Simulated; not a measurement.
# Sr2RuO4, PBEsol: a self-consistent calculation at fixed positions

Program: an electronic-structure code (development build), plane waves with its own PAW datasets. The cell is strained, with displaced atoms. It was generated, and needn't be a real material.

## Input

Lengths are in Å, energies in eV and positions fractional. Keys for the starting density, mixing and convergence are left out.

```yaml
crystal:
  lattice:
    - [-0.083119, 3.993144, -0.026584]
    - [3.818469, -0.083119, 0.084091]
    - [1.729298, 1.998758, -6.528746]
  atoms:
    - { symbol: Sr, position: [0.354851, 0.343998, 0.295951] }
    - { symbol: Sr, position: [0.65705, 0.637026, 0.699535] }
    - { symbol: Ru, position: [0.007049, 0.989753, 0.004125] }
    - { symbol: O, position: [0.489911, 0.99106, 0.0107] }
    - { symbol: O, position: [0.021005, 0.505949, 0.990617] }
    - { symbol: O, position: [0.15685, 0.166433, 0.673672] }
    - { symbol: O, position: [0.839552, 0.834236, 0.322847] }
kpoints:
  mp_grid: { grid: [5, 5, 3], shift: [0.5, 0.5, 0.0] }
magnetization:
  spin_polarized: false
scf:
  occupations: { method: methfessel_paxton, width: 0.2034 }
  lower_state_search: "off"
hamiltonian:
  pseudopotentials: { kind: paw }
  xc: pbesol
basis:
  ecutwfc: 420
```

## Result

- Free energy: -15049.0000 eV per cell, -2149.8571 eV per atom (its zero depends on the PAW datasets)
- Energy extrapolated to zero smearing: -15048.9958 eV per cell
- Valence electrons: 60
- k-points at the start of the run: 38
- Spin: not polarised

Electrons near each atom are the smooth valence density's integral over a sphere (radii in Å: Sr 1.40, Ru 1.40, O 0.95). The spheres may overlap, only waves up to 11 Å⁻¹ are summed, and the values aren't ionic charges.

| Atom | Electrons |
|---|---|
| Sr 1 | 8.07 |
| Sr 2 | 8.06 |
| Ru 3 | 15.75 |
| O 4 | 5.68 |
| O 5 | 5.74 |
| O 6 | 5.57 |
| O 7 | 5.59 |

Long-wave Fourier components of the smooth valence density, as its integral over the cell times exp(-iG·r), in electrons:

| h k l | d, Å | Re | Im |
|---|---|---|---|
| 0 0 1 | 6.553 | 15.4 | -0.53 |
| 1 0 1 | 3.830 | 9.27 | -0.83 |
| 1 0 0 | 3.804 | 9.89 | -1.18 |
| 0 1 0 | 3.704 | 9.22 | 0.74 |
| 0 1 1 | 3.620 | 9.85 | -0.18 |
| 0 0 2 | 3.276 | 5.31 | -0.98 |
| 1 0 2 | 2.964 | 8.94 | -1.02 |
| 0 1 -1 | 2.936 | 8.83 | 2.31 |
| 1 0 -1 | 2.929 | 8.87 | -2.03 |
| 1 -1 0 | 2.817 | 17.6 | -1.32 |
| 0 1 2 | 2.814 | 8.44 | -0.02 |
| 1 1 1 | 2.701 | 16.8 | 0.66 |
| 1 -1 1 | 2.626 | -6.00 | -0.66 |
| 1 -1 -1 | 2.551 | -5.52 | -0.09 |

This state isn't known to be the ground state.
